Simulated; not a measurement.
# Bi2B4C4, a composed functional: a self-consistent calculation at fixed positions

Program: an electronic-structure code (development build), plane waves with its own PAW datasets. The cell is a known structure type with other elements put in, at an estimated volume. It was generated, and needn't be a real material.

## Input

Lengths are in Å, energies in eV and positions fractional. Keys for the starting density, mixing and convergence are left out.

```yaml
crystal:
  lattice:
    - [5.481489, 0.0, 0.0]
    - [0.0, 5.481489, 0.0]
    - [0.0, 0.0, 3.648924]
  atoms:
    - { symbol: Bi, position: [0.0, 0.0, 0.0] }
    - { symbol: Bi, position: [0.5, 0.5, 0.0] }
    - { symbol: B, position: [0.3633, 0.8633, 0.5] }
    - { symbol: B, position: [0.1367, 0.3633, 0.5] }
    - { symbol: B, position: [0.6367, 0.1367, 0.5] }
    - { symbol: B, position: [0.8633, 0.6367, 0.5] }
    - { symbol: C, position: [0.1636, 0.6636, 0.5] }
    - { symbol: C, position: [0.3364, 0.1636, 0.5] }
    - { symbol: C, position: [0.8364, 0.3364, 0.5] }
    - { symbol: C, position: [0.6636, 0.8364, 0.5] }
kpoints:
  mp_grid: { grid: [4, 4, 5], shift: [0.0, 0.0, 0.0] }
magnetization:
  spin_polarized: false
scf:
  occupations: { method: fermi_dirac }
  lower_state_search: "off"
hamiltonian:
  pseudopotentials: { kind: paw }
  xc: { exchange: r2scan, correlation: pbesol }
basis:
  ecutwfc: 500
```

## Result

- Free energy: -26483.8895 eV per cell, -2648.3889 eV per atom (its zero depends on the PAW datasets)
- Energy extrapolated to zero smearing: -26483.8637 eV per cell
- Valence electrons: 58
- k-points at the start of the run: 18
- Spin: not polarised

Electrons near each atom are the smooth valence density's integral over a sphere (radii in Å: Bi 1.40, B 1.15, C 1.06). The spheres may overlap, only waves up to 11 Å⁻¹ are summed, and the values aren't ionic charges.

| Atom | Electrons |
|---|---|
| Bi 1 | 12.71 |
| Bi 2 | 12.71 |
| B 3 | 3.58 |
| B 4 | 3.58 |
| B 5 | 3.58 |
| B 6 | 3.58 |
| C 7 | 4.22 |
| C 8 | 4.22 |
| C 9 | 4.22 |
| C 10 | 4.22 |

Long-wave Fourier components of the smooth valence density, as its integral over the cell times exp(-iG·r), in electrons:

| h k l | d, Å | Re | Im |
|---|---|---|---|
| 1 1 0 | 3.876 | 13.3 | 0.00 |
| 1 -1 0 | 3.876 | 13.3 | 0.00 |
| 0 0 1 | 3.649 | 0.53 | 0.00 |
| 0 2 0 | 2.741 | 9.21 | 0.00 |
| 2 0 0 | 2.741 | 9.21 | 0.00 |
| 1 1 1 | 2.657 | 17.8 | 0.00 |
| 1 1 -1 | 2.657 | 17.8 | 0.00 |
| 1 -1 1 | 2.657 | 17.8 | 0.00 |
| 1 -1 -1 | 2.657 | 17.8 | 0.00 |
| 1 2 0 | 2.451 | -3.00 | 0.00 |
| 1 -2 0 | 2.451 | 3.00 | 0.00 |
| 2 1 0 | 2.451 | 3.00 | 0.00 |
| 2 -1 0 | 2.451 | -3.00 | 0.00 |
| 0 2 1 | 2.191 | 13.9 | 0.00 |

This state isn't known to be the ground state.
